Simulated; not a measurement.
# Ru2Ge2O7, PBE: a self-consistent calculation at fixed positions

Program: an electronic-structure code (development build), plane waves with its own PAW datasets. The cell is a known structure type with other elements put in, then strained and with its atoms displaced. It was generated, and needn't be a real material.

## Input

Lengths are in Å, energies in eV and positions fractional. Keys for the starting density, mixing and convergence are left out.

```yaml
crystal:
  lattice:
    - [2.999989, 4.295203, 0.007327]
    - [3.119413, -4.385686, 0.09389]
    - [0.906848, 0.032885, -4.736156]
  atoms:
    - { symbol: Ru, position: [0.302808, 0.696443, 0.995204] }
    - { symbol: Ru, position: [0.694313, 0.307182, 0.99517] }
    - { symbol: Ge, position: [0.241924, 0.235127, 0.592449] }
    - { symbol: Ge, position: [0.767838, 0.766145, 0.4131] }
    - { symbol: O, position: [0.998646, 0.00075, 0.494908] }
    - { symbol: O, position: [0.407445, 0.40043, 0.268645] }
    - { symbol: O, position: [0.595681, 0.593363, 0.725806] }
    - { symbol: O, position: [0.395835, 0.067772, 0.787258] }
    - { symbol: O, position: [0.918788, 0.586399, 0.214713] }
    - { symbol: O, position: [0.589687, 0.917991, 0.211691] }
    - { symbol: O, position: [0.07041, 0.403977, 0.780649] }
kpoints:
  mp_grid: { grid: [4, 4, 4], shift: [0.5, 0.5, 0.5] }
magnetization:
  spin_polarized: false
scf:
  occupations: { method: fermi_dirac }
  lower_state_search: "off"
hamiltonian:
  pseudopotentials: { kind: paw }
  xc: pbe
basis:
  ecutwfc: 420
```

## Result

- Free energy: -24311.0182 eV per cell, -2210.0926 eV per atom (its zero depends on the PAW datasets)
- Energy extrapolated to zero smearing: -24310.8815 eV per cell
- Valence electrons: 102
- k-points at the start of the run: 32
- Spin: not polarised

Electrons near each atom are the smooth valence density's integral over a sphere (radii in Å: Ru 1.40, Ge 1.40, O 0.95). The spheres may overlap, only waves up to 11 Å⁻¹ are summed, and the values aren't ionic charges.

| Atom | Electrons |
|---|---|
| Ru 1 | 15.26 |
| Ru 2 | 15.28 |
| Ge 3 | 16.03 |
| Ge 4 | 16.23 |
| O 5 | 6.21 |
| O 6 | 5.80 |
| O 7 | 5.82 |
| O 8 | 5.83 |
| O 9 | 5.81 |
| O 10 | 5.76 |
| O 11 | 5.82 |

Long-wave Fourier components of the smooth valence density, as its integral over the cell times exp(-iG·r), in electrons:

| h k l | d, Å | Re | Im |
|---|---|---|---|
| 0 1 0 | 5.025 | -9.47 | 0.04 |
| 1 0 0 | 4.878 | -9.47 | -0.08 |
| 0 0 1 | 4.750 | 3.74 | 0.92 |
| 1 -1 0 | 4.338 | 9.10 | -1.23 |
| 0 1 1 | 3.705 | 2.27 | -0.18 |
| 1 0 1 | 3.692 | 2.70 | -0.51 |
| 0 1 -1 | 3.244 | -26.2 | 0.12 |
| 1 -1 1 | 3.235 | -40.1 | -0.41 |
| 1 0 -1 | 3.173 | -26.3 | -0.10 |
| 1 -1 -1 | 3.173 | -39.9 | 0.40 |
| 1 1 0 | 3.014 | -9.37 | -0.72 |
| 1 1 1 | 2.769 | 35.8 | -0.48 |
| 1 -2 0 | 2.640 | 13.5 | 0.82 |
| 2 -1 0 | 2.576 | 11.3 | 0.67 |

This state isn't known to be the ground state.
